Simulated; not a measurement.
# Br2Sr3O5Co2, BLYP: a self-consistent calculation at fixed positions

Program: an electronic-structure code (development build), plane waves with its own PAW datasets. The cell is a known structure type with other elements put in, at an estimated volume. It was generated, and needn't be a real material.

## Input

Lengths are in Å, energies in eV and positions fractional. Keys for the starting density, mixing and convergence are left out.

```yaml
crystal:
  lattice:
    - [0.0, 3.9409127, 0.0]
    - [3.9409127, 0.0, 0.0]
    - [1.97045635, 1.97045635, -12.09187445]
  atoms:
    - { symbol: Br, position: [0.29297, 0.29297, 0.41406] }
    - { symbol: Br, position: [0.70703, 0.70703, 0.58594] }
    - { symbol: Sr, position: [0.15625, 0.15625, 0.6875] }
    - { symbol: Sr, position: [0.84375, 0.84375, 0.3125] }
    - { symbol: Sr, position: [0.0, 0.0, 0.0] }
    - { symbol: O, position: [0.5, 0.5, 0.0] }
    - { symbol: O, position: [0.08984, 0.58984, 0.82032] }
    - { symbol: O, position: [0.58984, 0.08984, 0.82032] }
    - { symbol: O, position: [0.91016, 0.41016, 0.17968] }
    - { symbol: O, position: [0.41016, 0.91016, 0.17968] }
    - { symbol: Co, position: [0.41992, 0.41992, 0.16016] }
    - { symbol: Co, position: [0.58008, 0.58008, 0.83984] }
kpoints:
  mp_grid: { grid: [5, 5, 2], shift: [0.5, 0.5, 0.0] }
magnetization:
  spin_polarized: false
scf:
  occupations: { method: fermi_dirac }
  lower_state_search: "off"
hamiltonian:
  pseudopotentials: { kind: paw }
  xc: blyp
basis:
  ecutwfc: 420
```

## Result

- Free energy: -29385.0192 eV per cell, -2448.7516 eV per atom (its zero depends on the PAW datasets)
- Energy extrapolated to zero smearing: -29384.8325 eV per cell
- Valence electrons: 108
- k-points at the start of the run: 18
- Spin: not polarised

Electrons near each atom are the smooth valence density's integral over a sphere (radii in Å: Br 1.40, Sr 1.40, O 0.95, Co 1.39). The spheres may overlap, only waves up to 11 Å⁻¹ are summed, and the values aren't ionic charges.

| Atom | Electrons |
|---|---|
| Br 1 | 6.22 |
| Br 2 | 6.22 |
| Sr 3 | 8.13 |
| Sr 4 | 8.13 |
| Sr 5 | 7.97 |
| O 6 | 5.62 |
| O 7 | 5.64 |
| O 8 | 5.64 |
| O 9 | 5.64 |
| O 10 | 5.64 |
| Co 11 | 17.02 |
| Co 12 | 17.02 |

Long-wave Fourier components of the smooth valence density, as its integral over the cell times exp(-iG·r), in electrons:

| h k l | d, Å | Re | Im |
|---|---|---|---|
| 0 0 1 | 12.092 | 24.6 | 0.00 |
| 0 0 2 | 6.046 | -20.0 | 0.00 |
| 0 0 3 | 4.031 | -24.8 | 0.00 |
| 0 1 0 | 3.890 | -18.9 | 0.00 |
| 0 1 1 | 3.890 | -18.9 | 0.00 |
| 1 0 0 | 3.890 | -18.9 | 0.00 |
| 1 0 1 | 3.890 | -18.9 | 0.00 |
| 0 1 2 | 3.541 | -6.52 | 0.00 |
| 0 1 -1 | 3.541 | -6.52 | 0.00 |
| 1 0 2 | 3.541 | -6.52 | 0.00 |
| 1 0 -1 | 3.541 | -6.52 | 0.00 |
| 0 1 3 | 3.055 | 16.4 | 0.00 |
| 0 1 -2 | 3.055 | 16.4 | 0.00 |
| 1 0 3 | 3.055 | 16.4 | 0.00 |

This state isn't known to be the ground state.
